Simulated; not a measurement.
# Pt2S4Si2HoCr2, a composed functional +U: a self-consistent calculation at fixed positions

Program: an electronic-structure code (development build), plane waves with its own PAW datasets. The cell is a stack of two films. It was generated, and needn't be a real material.

## Input

Lengths are in Å, energies in eV and positions fractional. Keys for the starting density, mixing and convergence are left out.

```yaml
crystal:
  lattice:
    - [3.7334, -3.8e-05, 0.006145]
    - [4.6e-05, -4.475179, -0.004076]
    - [0.020131, 0.011134, 12.252268]
  atoms:
    - { symbol: Pt, position: [0.173279, 0.658174, 0.128532] }
    - { symbol: Pt, position: [0.633563, 0.631495, 0.40478] }
    - { symbol: S, position: [0.691291, 0.889068, 0.236926] }
    - { symbol: S, position: [0.191033, 0.861509, 0.484023] }
    - { symbol: S, position: [0.706918, 0.395021, 0.056138] }
    - { symbol: S, position: [0.119733, 0.35182, 0.321629] }
    - { symbol: Si, position: [0.059398, 0.711904, 0.923664] }
    - { symbol: Si, position: [0.020972, 0.664192, 0.729013] }
    - { symbol: Ho, position: [0.542564, 0.17819, 0.814869], spin: 4.0 }
    - { symbol: Cr, position: [0.495046, 0.647509, 0.608003], spin: -3.0 }
    - { symbol: Cr, position: [0.989673, 0.187046, 0.611129], spin: 3.0 }
kpoints:
  mp_grid: { grid: [5, 4, 2], shift: [0.0, 0.5, 0.5] }
magnetization:
  spin_polarized: true
scf:
  occupations: { method: fermi_dirac }
hamiltonian:
  pseudopotentials: { kind: paw }
  xc: { exchange: { rpbe: 0.21, rpw86: 0.79 }, correlation: pbesol }
  hubbard:
    projectors: all-electron-ortho-atomic
    sites: [{ species: Cr, l: d, u_eff: 1.21 }]
total_charge: -1
basis:
  ecutwfc: 420
```

## Result

- Free energy: -48345.7814 eV per cell, -4395.0710 eV per atom (its zero depends on the PAW datasets)
- Energy extrapolated to zero smearing: -48345.6544 eV per cell
- Valence electrons: 118
- k-points at the start of the run: 20
- Spin: collinear
- Total spin moment of the cell: about 4.4 μB

Electrons near each atom are the smooth valence density's integral over a sphere (radii in Å: Pt 1.40, S 1.32, Si 1.40, Ho 1.40, Cr 1.40). The spheres may overlap, only waves up to 11 Å⁻¹ are summed, and the values aren't ionic charges. The spin moments are the program's own, from other spheres that don't overlap.

| Atom | Electrons | Spin moment, μB |
|---|---|---|
| Pt 1 | 17.09 | 0.00 |
| Pt 2 | 17.34 | 0.05 |
| S 3 | 5.40 | 0.01 |
| S 4 | 5.94 | 0.02 |
| S 5 | 5.44 | -0.01 |
| S 6 | 5.32 | 0.00 |
| Si 7 | 3.32 | 0.00 |
| Si 8 | 3.72 | 0.00 |
| Ho 9 | 18.95 | 3.52 |
| Cr 10 | 13.83 | -2.39 |
| Cr 11 | 13.34 | 3.11 |

Long-wave Fourier components of the smooth valence density, as its integral over the cell times exp(-iG·r), in electrons:

| h k l | d, Å | Re | Im |
|---|---|---|---|
| 0 0 1 | 12.252 | -14.8 | 5.55 |
| 0 0 2 | 6.126 | -3.35 | -9.81 |
| 0 1 0 | 4.475 | -14.0 | 9.84 |
| 0 1 -1 | 4.206 | -21.8 | -21.5 |
| 0 1 1 | 4.201 | 27.6 | 6.89 |
| 0 0 3 | 4.084 | -9.65 | -7.93 |
| 1 0 0 | 3.733 | -12.5 | 2.64 |
| 0 1 -2 | 3.617 | -18.7 | 6.39 |
| 0 1 2 | 3.611 | 1.69 | 18.4 |
| 1 0 1 | 3.575 | -1.06 | -18.2 |
| 1 0 -1 | 3.568 | 7.55 | 4.06 |
| 1 0 2 | 3.193 | -10.4 | -20.2 |
| 1 0 -2 | 3.183 | 21.2 | 18.1 |
| 0 0 4 | 3.063 | -32.0 | -14.0 |

This state isn't known to be the ground state. An open f shell has many self-consistent states, and a run often ends in a higher one.
